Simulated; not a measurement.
# PbPd2Y, HSE06: a self-consistent calculation at fixed positions

Program: an electronic-structure code (development build), plane waves with its own PAW datasets. The cell is strained, with displaced atoms. It was generated, and needn't be a real material.

## Input

Lengths are in Å, energies in eV and positions fractional. Keys for the starting density, mixing and convergence are left out.

```yaml
crystal:
  lattice:
    - [-0.01881, 3.289965, 3.350977]
    - [3.393376, -0.01824, 3.350407]
    - [3.404665, 3.300684, -0.029529]
  atoms:
    - { symbol: Pb, position: [0.992637, 0.980645, 0.023642] }
    - { symbol: Pd, position: [0.262948, 0.227615, 0.214754] }
    - { symbol: Pd, position: [0.74055, 0.720881, 0.786567] }
    - { symbol: "Y", position: [0.506077, 0.49386, 0.478855] }
kpoints:
  mp_grid: { grid: [3, 3, 3], shift: [0, 0, 0] }
magnetization:
  spin_polarized: false
scf:
  occupations: { method: cold, width: 0.0138 }
hamiltonian:
  pseudopotentials: { kind: paw }
  xc: hse06
basis:
  ecutwfc: 420
```

## Result

The hybrid ran on the mesh above. Its free energy and density were then corrected to a 5×5×5 mesh, by adding the change that a PBE run showed between the two meshes.

- Free energy: -29715.0548 eV per cell, -7428.7637 eV per atom (its zero depends on the PAW datasets)
- Valence electrons: 61
- k-points at the start of the run: 14
- Spin: not polarised

Electrons near each atom are the smooth valence density's integral over a sphere (radii in Å: Pb 1.40, Pd 1.40, Y 1.40). The spheres may overlap, only waves up to 11 Å⁻¹ are summed, and the values aren't ionic charges.

| Atom | Electrons |
|---|---|
| Pb 1 | 12.21 |
| Pd 2 | 17.45 |
| Pd 3 | 17.44 |
| Y 4 | 8.95 |

Long-wave Fourier components of the smooth valence density, as the integral over the cell of the density times exp(-iG·r), in electrons:

| h k l | d, Å | Re | Im |
|---|---|---|---|
| 0 0 1 | 3.898 | 8.85 | -2.32 |
| 0 1 0 | 3.881 | 2.03 | 0.80 |
| 1 0 0 | 3.881 | 0.71 | 0.71 |
| 1 1 1 | 3.853 | -0.94 | -1.24 |
| 0 1 1 | 3.408 | -10.5 | -3.16 |
| 1 1 0 | 3.365 | -10.9 | -2.42 |
| 1 0 1 | 3.304 | -10.9 | 0.09 |
| 1 0 -1 | 2.405 | 27.5 | 0.32 |
| 1 2 1 | 2.384 | 27.1 | 7.12 |
| 1 -1 0 | 2.375 | 27.7 | -3.93 |
| 1 1 2 | 2.370 | 26.4 | 2.75 |
| 0 1 -1 | 2.368 | 26.9 | 4.12 |
| 2 1 1 | 2.348 | 27.4 | 3.20 |
| 0 1 2 | 2.052 | -4.78 | -2.64 |

This state isn't known to be the ground state.
